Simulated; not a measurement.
# GaO2, BLYP: a self-consistent calculation at fixed positions

Program: an electronic-structure code (development build), plane waves with its own PAW datasets. The system is an isolated atom, molecule or cluster in a periodic box.

## Input

Lengths are in Å, energies in eV and positions fractional. Keys for the starting density, mixing and convergence are left out.

```yaml
crystal:
  lattice:
    - [13.627054, 0.0, 0.0]
    - [0.0, 13.627054, 0.0]
    - [0.0, 0.0, 13.627054]
  atoms:
    - { symbol: Ga, position: [0.5, 0.5, 0.5] }
    - { symbol: O, position: [0.5, 0.5, 0.615719101] }
    - { symbol: O, position: [0.5, 0.5, 0.384280899] }
kpoints:
  mp_grid: { grid: [1, 1, 1], shift: [0.0, 0.0, 0.0] }
magnetization:
  spin_polarized: false
scf:
  occupations: { method: methfessel_paxton, width: 0.0163 }
  lower_state_search: "off"
hamiltonian:
  pseudopotentials: { kind: paw }
  xc: blyp
basis:
  ecutwfc: 420
```

## Result

- Free energy: -4926.0724 eV per cell, -1642.0241 eV per atom (its zero depends on the PAW datasets)
- Energy extrapolated to zero smearing: -4926.0708 eV per cell
- Valence electrons: 25
- k-points at the start of the run: 1
- Spin: not polarised

Electrons near each atom are the smooth valence density's integral over a sphere (radii in Å: Ga 1.40, O 0.95). The spheres may overlap, only waves up to 11 Å⁻¹ are summed, and the values aren't ionic charges.

| Atom | Electrons |
|---|---|
| Ga 1 | 14.12 |
| O 2 | 5.61 |
| O 3 | 5.61 |

Long-wave Fourier components of the smooth valence density, as its integral over the cell times exp(-iG·r), in electrons:

| h k l | d, Å | Re | Im |
|---|---|---|---|
| 0 0 1 | 13.627 | -21.3 | 0.00 |
| 0 1 0 | 13.627 | -24.5 | 0.00 |
| 1 0 0 | 13.627 | -24.5 | 0.00 |
| 0 1 1 | 9.636 | 20.9 | 0.00 |
| 0 1 -1 | 9.636 | 20.9 | 0.00 |
| 1 0 1 | 9.636 | 20.9 | 0.00 |
| 1 0 -1 | 9.636 | 20.9 | 0.00 |
| 1 1 0 | 9.636 | 24.1 | 0.00 |
| 1 -1 0 | 9.636 | 24.1 | 0.00 |
| 1 1 1 | 7.868 | -20.6 | 0.00 |
| 1 1 -1 | 7.868 | -20.6 | 0.00 |
| 1 -1 1 | 7.868 | -20.6 | 0.00 |
| 1 -1 -1 | 7.868 | -20.6 | 0.00 |
| 0 0 2 | 6.814 | 12.6 | 0.00 |

This state isn't known to be the ground state.
